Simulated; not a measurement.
# CdN2Br2In2Nb2O8, PBE: a self-consistent calculation at fixed positions

Program: an electronic-structure code (development build), plane waves with its own PAW datasets. The cell is a stack of two films. It was generated, and needn't be a real material.

## Input

Lengths are in Å, energies in eV and positions fractional. Keys for the starting density, mixing and convergence are left out.

```yaml
crystal:
  lattice:
    - [5.880041, 0.036918, 0.046952]
    - [-0.028974, -4.751525, -0.045276]
    - [0.090292, 0.11094, 11.363311]
  atoms:
    - { symbol: Cd, position: [0.11927, 0.6944, 0.258873] }
    - { symbol: "N", position: [0.40243, 0.720038, 0.119258] }
    - { symbol: "N", position: [0.843937, 0.752476, 0.384674] }
    - { symbol: Br, position: [0.324387, 0.196167, 0.34795] }
    - { symbol: Br, position: [0.916131, 0.246475, 0.135463] }
    - { symbol: In, position: [0.187053, 0.829195, 0.634205] }
    - { symbol: In, position: [0.526028, 0.359532, 0.630751] }
    - { symbol: Nb, position: [0.655388, 0.818187, 0.853733] }
    - { symbol: Nb, position: [0.068748, 0.359525, 0.865236] }
    - { symbol: O, position: [0.220742, 0.531979, 0.532315] }
    - { symbol: O, position: [0.266258, 0.201003, 0.745892] }
    - { symbol: O, position: [0.43314, 0.675096, 0.748638] }
    - { symbol: O, position: [0.450618, 0.991553, 0.521195] }
    - { symbol: O, position: [0.940742, 0.083266, 0.977462] }
    - { symbol: O, position: [0.903543, 0.660339, 0.764742] }
    - { symbol: O, position: [0.763142, 0.200143, 0.757893] }
    - { symbol: O, position: [0.763476, 0.522258, 0.974064] }
kpoints:
  mp_grid: { grid: [3, 4, 2], shift: [0.0, 0.5, 0.0] }
magnetization:
  spin_polarized: false
scf:
  occupations: { method: fermi_dirac }
  lower_state_search: "off"
hamiltonian:
  pseudopotentials: { kind: paw }
  xc: pbe
basis:
  ecutwfc: 420
```

## Result

- Free energy: -39410.5404 eV per cell, -2318.2671 eV per atom (its zero depends on the PAW datasets)
- Energy extrapolated to zero smearing: -39410.2369 eV per cell
- Valence electrons: 144
- k-points at the start of the run: 12
- Spin: not polarised

Electrons near each atom are the smooth valence density's integral over a sphere (radii in Å: Cd 1.40, N 1.02, Br 1.40, In 1.40, Nb 1.40, O 0.95). The spheres may overlap, only waves up to 11 Å⁻¹ are summed, and the values aren't ionic charges.

| Atom | Electrons |
|---|---|
| Cd 1 | 18.71 |
| N 2 | 4.21 |
| N 3 | 4.22 |
| Br 4 | 5.85 |
| Br 5 | 6.07 |
| In 6 | 11.98 |
| In 7 | 11.57 |
| Nb 8 | 11.54 |
| Nb 9 | 11.44 |
| O 10 | 5.64 |
| O 11 | 5.73 |
| O 12 | 5.80 |
| O 13 | 5.48 |
| O 14 | 5.63 |
| O 15 | 5.72 |
| O 16 | 5.59 |
| O 17 | 5.53 |

Long-wave Fourier components of the smooth valence density, as its integral over the cell times exp(-iG·r), in electrons:

| h k l | d, Å | Re | Im |
|---|---|---|---|
| 0 0 1 | 11.361 | -1.18 | 28.1 |
| 1 0 0 | 5.879 | 11.8 | -15.6 |
| 0 0 2 | 5.680 | -26.1 | 1.28 |
| 1 0 1 | 5.255 | 5.18 | 7.60 |
| 1 0 -1 | 5.188 | 27.2 | 38.5 |
| 0 1 0 | 4.751 | -11.1 | 15.7 |
| 0 1 -1 | 4.413 | -15.2 | -4.31 |
| 0 1 1 | 4.353 | 10.1 | -4.67 |
| 1 0 2 | 4.118 | -24.2 | 24.6 |
| 1 0 -2 | 4.053 | 6.33 | -2.59 |
| 0 0 3 | 3.787 | 1.08 | 13.1 |
| 1 -1 0 | 3.717 | -12.8 | -2.42 |
| 0 1 -2 | 3.679 | 7.20 | -13.3 |
| 1 1 0 | 3.673 | 2.35 | 7.23 |

This state isn't known to be the ground state.
